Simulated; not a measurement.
# HoF, r2SCAN: a self-consistent calculation at fixed positions

Program: an electronic-structure code (development build), plane waves with its own PAW datasets. The cell is a known structure type with other elements put in, at an estimated volume. It was generated, and needn't be a real material.

## Input

Lengths are in Å, energies in eV and positions fractional. Keys for the starting density, mixing and convergence are left out.

```yaml
crystal:
  lattice:
    - [0.0, 2.71441, 2.71441]
    - [2.71441, 0.0, 2.71441]
    - [2.71441, 2.71441, 0.0]
  atoms:
    - { symbol: Ho, position: [0.0, 0.0, 0.0] }
    - { symbol: F, position: [0.5, 0.5, 0.5] }
kpoints:
  mp_grid: { grid: [6, 6, 6], shift: [0.0, 0.0, 0.0] }
magnetization:
  spin_polarized: false
scf:
  occupations: { method: fermi_dirac, width: 0.132 }
  lower_state_search: standard
hamiltonian:
  pseudopotentials: { kind: paw }
  xc: r2scan
basis:
  ecutwfc: 500
```

## Result

- Free energy: -12139.6731 eV per cell, -6069.8366 eV per atom (its zero depends on the PAW datasets)
- Energy extrapolated to zero smearing: -12139.3977 eV per cell
- Valence electrons: 28
- k-points at the start of the run: 112 (the crystal's symmetry wasn't imposed)
- Spin: not polarised

Electrons near each atom are the smooth valence density's integral over a sphere (radii in Å: Ho 1.40, F 0.96). The spheres may overlap, only waves up to 11 Å⁻¹ are summed, and the values aren't ionic charges.

| Atom | Electrons |
|---|---|
| Ho 1 | 18.88 |
| F 2 | 6.69 |

Long-wave Fourier components of the smooth valence density, as its integral over the cell times exp(-iG·r), in electrons:

| h k l | d, Å | Re | Im |
|---|---|---|---|
| 0 0 1 | 3.134 | 8.42 | 0.00 |
| 0 1 0 | 3.134 | 8.44 | 0.00 |
| 1 0 0 | 3.134 | 8.42 | 0.00 |
| 1 1 1 | 3.134 | 8.42 | 0.00 |
| 0 1 1 | 2.714 | 17.8 | 0.00 |
| 1 0 1 | 2.714 | 17.8 | 0.00 |
| 1 1 0 | 2.714 | 17.8 | 0.00 |
| 0 1 -1 | 1.919 | 12.8 | 0.00 |
| 1 0 -1 | 1.919 | 12.8 | 0.00 |
| 1 1 2 | 1.919 | 12.8 | 0.00 |
| 1 2 1 | 1.919 | 12.8 | 0.00 |
| 1 -1 0 | 1.919 | 12.8 | 0.00 |
| 2 1 1 | 1.919 | 12.8 | 0.00 |
| 0 1 2 | 1.637 | 4.08 | 0.00 |

This state isn't known to be the ground state.
